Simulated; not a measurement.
# Cr2Cu4O6, PBE +U: a self-consistent calculation at fixed positions

Program: an electronic-structure code (development build), plane waves with its own PAW datasets. The cell is a known structure type with other elements put in, at an estimated volume. It was generated, and needn't be a real material.

## Input

Lengths are in Å, energies in eV and positions fractional. Keys for the starting density, mixing and convergence are left out.

```yaml
crystal:
  lattice:
    - [9.36968505, 0.0, 0.0]
    - [0.0, 3.96368, 0.0]
    - [0.0, 0.0, 3.18480624]
  atoms:
    - { symbol: Cr, position: [0.25, 0.25, 0.3432], spin: 3.0 }
    - { symbol: Cr, position: [0.75, 0.75, 0.6568], spin: 3.0 }
    - { symbol: Cu, position: [0.0843, 0.75, 0.8067], spin: 1.0 }
    - { symbol: Cu, position: [0.4157, 0.75, 0.8067], spin: -1.0 }
    - { symbol: Cu, position: [0.5843, 0.25, 0.1933], spin: -1.0 }
    - { symbol: Cu, position: [0.9157, 0.25, 0.1933], spin: -1.0 }
    - { symbol: O, position: [0.25, 0.75, 0.437] }
    - { symbol: O, position: [0.75, 0.25, 0.563] }
    - { symbol: O, position: [0.09, 0.25, 0.866] }
    - { symbol: O, position: [0.41, 0.25, 0.866] }
    - { symbol: O, position: [0.59, 0.75, 0.134] }
    - { symbol: O, position: [0.91, 0.75, 0.134] }
kpoints:
  mp_grid: { grid: [2, 5, 6], shift: [0.0, 0.0, 0.0] }
magnetization:
  spin_polarized: true
scf:
  occupations: { method: fermi_dirac }
hamiltonian:
  pseudopotentials: { kind: paw }
  xc: pbe
  hubbard:
    projectors: all-electron-ortho-atomic
    sites:
      - { species: Cr, l: d, u_eff: 6.58 }
      - { species: Cu, l: d, u_eff: 1.06 }
basis:
  ecutwfc: 420
```

## Result

- Free energy: -36648.9342 eV per cell, -3054.0779 eV per atom (its zero depends on the PAW datasets)
- Energy extrapolated to zero smearing: -36648.8543 eV per cell
- Valence electrons: 140
- k-points at the start of the run: 24
- Spin: collinear
- Total spin moment of the cell: about 6.7 μB

Electrons near each atom are the smooth valence density's integral over a sphere (radii in Å: Cr 1.40, Cu 1.40, O 0.95). The spheres may overlap, only waves up to 11 Å⁻¹ are summed, and the values aren't ionic charges. The spin moments are the program's own, from other spheres that don't overlap.

| Atom | Electrons | Spin moment, μB |
|---|---|---|
| Cr 1 | 13.47 | 2.98 |
| Cr 2 | 13.47 | 2.98 |
| Cu 3 | 19.10 | -0.08 |
| Cu 4 | 19.10 | -0.09 |
| Cu 5 | 19.10 | -0.09 |
| Cu 6 | 19.10 | -0.09 |
| O 7 | 5.77 | -0.05 |
| O 8 | 5.77 | -0.05 |
| O 9 | 5.71 | -0.10 |
| O 10 | 5.71 | -0.10 |
| O 11 | 5.71 | -0.10 |
| O 12 | 5.71 | -0.10 |

Long-wave Fourier components of the smooth valence density, as its integral over the cell times exp(-iG·r), in electrons:

| h k l | d, Å | Re | Im |
|---|---|---|---|
| 2 0 0 | 4.685 | 8.20 | 0.00 |
| 1 1 0 | 3.651 | 10.2 | 0.00 |
| 1 -1 0 | 3.651 | -10.2 | 0.00 |
| 0 0 1 | 3.185 | 13.8 | 0.00 |
| 1 0 1 | 3.015 | 15.6 | 0.00 |
| 1 0 -1 | 3.015 | -15.6 | 0.00 |
| 2 0 1 | 2.634 | 30.7 | 0.00 |
| 2 0 -1 | 2.634 | 30.7 | 0.00 |
| 0 1 1 | 2.483 | -48.6 | 0.00 |
| 0 1 -1 | 2.483 | 48.6 | 0.00 |
| 3 1 0 | 2.453 | 45.8 | 0.00 |
| 3 -1 0 | 2.453 | -45.8 | 0.00 |
| 1 1 1 | 2.400 | 5.69 | 0.00 |
| 1 1 -1 | 2.400 | 5.69 | 0.00 |

This state isn't known to be the ground state.
